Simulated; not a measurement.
# Mn2In2Se4Br2, PBE +U: a self-consistent calculation at fixed positions

Program: an electronic-structure code (development build), plane waves with its own PAW datasets. The cell is a known structure type with other elements put in, at an estimated volume. It was generated, and needn't be a real material.

## Input

Lengths are in Å, energies in eV and positions fractional. Keys for the starting density, mixing and convergence are left out.

```yaml
crystal:
  lattice:
    - [0.0, 3.901342, 0.0]
    - [6.417475, -1.950671, 0.0]
    - [0.169471, 0.0, -9.709074]
  atoms:
    - { symbol: Mn, position: [0.0, 0.0, 0.5] }
    - { symbol: In, position: [0.291, 0.582, 0.8094] }
    - { symbol: In, position: [0.709, 0.418, 0.1906] }
    - { symbol: Se, position: [0.924, 0.848, 0.757] }
    - { symbol: Se, position: [0.076, 0.152, 0.243] }
    - { symbol: Br, position: [0.366, 0.732, 0.4299] }
    - { symbol: Br, position: [0.634, 0.268, 0.5701] }
    - { symbol: Se, position: [0.36, 0.72, 0.04884] }
    - { symbol: Se, position: [0.64, 0.28, 0.95116] }
    - { symbol: Mn, position: [0.0, 0.0, 0.0] }
kpoints:
  mp_grid: { grid: [5, 3, 2], shift: [0.5, 0.5, 0.5] }
magnetization:
  spin_polarized: false
scf:
  occupations: { method: fermi_dirac, width: 0.0253 }
  lower_state_search: "off"
hamiltonian:
  pseudopotentials: { kind: paw }
  xc: pbe
  hubbard:
    projectors: all-electron-ortho-atomic
    sites: [{ species: Mn, l: d, u_eff: 1.49 }]
basis:
  ecutwfc: 420
```

## Result

- Free energy: -46433.7239 eV per cell, -4643.3724 eV per atom (its zero depends on the PAW datasets)
- Energy extrapolated to zero smearing: -46433.7058 eV per cell
- Valence electrons: 134
- k-points at the start of the run: 15
- Spin: not polarised

Electrons near each atom are the smooth valence density's integral over a sphere (radii in Å: Mn 1.40, In 1.40, Se 1.40, Br 1.40). The spheres may overlap, only waves up to 11 Å⁻¹ are summed, and the values aren't ionic charges.

| Atom | Electrons |
|---|---|
| Mn 1 | 14.00 |
| In 2 | 11.44 |
| In 3 | 11.44 |
| Se 4 | 15.02 |
| Se 5 | 15.02 |
| Br 6 | 6.04 |
| Br 7 | 6.04 |
| Se 8 | 15.03 |
| Se 9 | 15.03 |
| Mn 10 | 14.19 |

Eigenvalues of the Hubbard occupation matrices (for one spin):

- Mn 1 3d: 0.19 0.27 0.50 0.94 0.98
- Mn 10 3d: 0.31 0.32 0.65 0.77 0.88

Long-wave Fourier components of the smooth valence density, as its integral over the cell times exp(-iG·r), in electrons:

| h k l | d, Å | Re | Im |
|---|---|---|---|
| 0 0 1 | 9.709 | 27.7 | 0.00 |
| 0 1 0 | 6.417 | 17.8 | 0.00 |
| 0 1 1 | 5.397 | -29.6 | 0.00 |
| 0 1 -1 | 5.311 | 9.81 | 0.00 |
| 0 0 2 | 4.854 | 12.2 | 0.00 |
| 0 1 2 | 3.904 | 16.2 | 0.00 |
| 0 1 -2 | 3.839 | 16.1 | 0.00 |
| 1 0 0 | 3.733 | 19.5 | 0.00 |
| 1 -1 0 | 3.733 | 19.5 | 0.00 |
| 1 0 1 | 3.490 | -14.3 | 0.00 |
| 1 -1 -1 | 3.490 | -14.3 | 0.00 |
| 1 0 -1 | 3.478 | -7.02 | 0.00 |
| 1 -1 1 | 3.478 | -7.02 | 0.00 |
| 0 0 3 | 3.236 | -5.21 | 0.00 |

This state isn't known to be the ground state.
